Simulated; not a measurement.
# Rh4Ce2, r2SCAN: a self-consistent calculation at fixed positions

Program: an electronic-structure code (development build), plane waves with its own PAW datasets. The cell is a known structure type with other elements put in, at an estimated volume. It was generated, and needn't be a real material.

## Input

Lengths are in Å, energies in eV and positions fractional. Keys for the starting density, mixing and convergence are left out.

```yaml
crystal:
  lattice:
    - [2.30310884, 3.98910059, 0.0]
    - [-2.30310884, 3.98910059, 0.0]
    - [0.0, 0.0, 5.82021456]
  atoms:
    - { symbol: Rh, position: [0.0, 0.0, 0.0] }
    - { symbol: Rh, position: [0.0, 0.0, 0.5] }
    - { symbol: Ce, position: [0.3333, 0.3334, 0.25] }
    - { symbol: Ce, position: [0.6666, 0.6667, 0.75] }
    - { symbol: Rh, position: [0.3333, 0.3334, 0.75] }
    - { symbol: Rh, position: [0.6666, 0.6667, 0.25] }
kpoints:
  mp_grid: { grid: [5, 5, 3], shift: [0.0, 0.0, 0.5] }
magnetization:
  spin_polarized: false
scf:
  occupations: { method: gaussian, width: 0.205 }
hamiltonian:
  pseudopotentials: { kind: paw }
  xc: r2scan
basis:
  ecutwfc: 500
```

## Result

- Free energy: -38844.7130 eV per cell, -6474.1188 eV per atom (its zero depends on the PAW datasets)
- Energy extrapolated to zero smearing: -38844.6879 eV per cell
- Valence electrons: 92
- k-points at the start of the run: 18
- Spin: not polarised

Electrons near each atom are the smooth valence density's integral over a sphere (radii in Å: Rh 1.40, Ce 1.40). The spheres may overlap, only waves up to 11 Å⁻¹ are summed, and the values aren't ionic charges.

| Atom | Electrons |
|---|---|
| Rh 1 | 16.23 |
| Rh 2 | 16.23 |
| Ce 3 | 9.61 |
| Ce 4 | 9.61 |
| Rh 5 | 16.48 |
| Rh 6 | 16.48 |

Long-wave Fourier components of the smooth valence density, as the integral over the cell of the density times exp(-iG·r), in electrons:

| h k l | d, Å | Re | Im |
|---|---|---|---|
| 0 1 0 | 3.989 | 6.25 | 0.01 |
| 1 0 0 | 3.989 | 6.25 | -0.01 |
| 1 1 0 | 3.989 | 6.26 | 0.00 |
| 0 1 1 | 3.290 | 10.9 | 0.00 |
| 0 1 -1 | 3.290 | -10.9 | 0.00 |
| 1 0 1 | 3.290 | 10.9 | 0.00 |
| 1 0 -1 | 3.290 | -10.9 | 0.00 |
| 1 1 1 | 3.290 | -10.9 | 0.00 |
| 1 1 -1 | 3.290 | 10.9 | 0.00 |
| 0 0 2 | 2.910 | -8.61 | 0.00 |
| 0 1 2 | 2.351 | 27.7 | 0.00 |
| 0 1 -2 | 2.351 | 27.7 | 0.00 |
| 1 0 2 | 2.351 | 27.7 | 0.00 |
| 1 0 -2 | 2.351 | 27.7 | 0.00 |

This state isn't known to be the ground state. Spin polarisation was switched off, and a magnetic state may lie much lower.
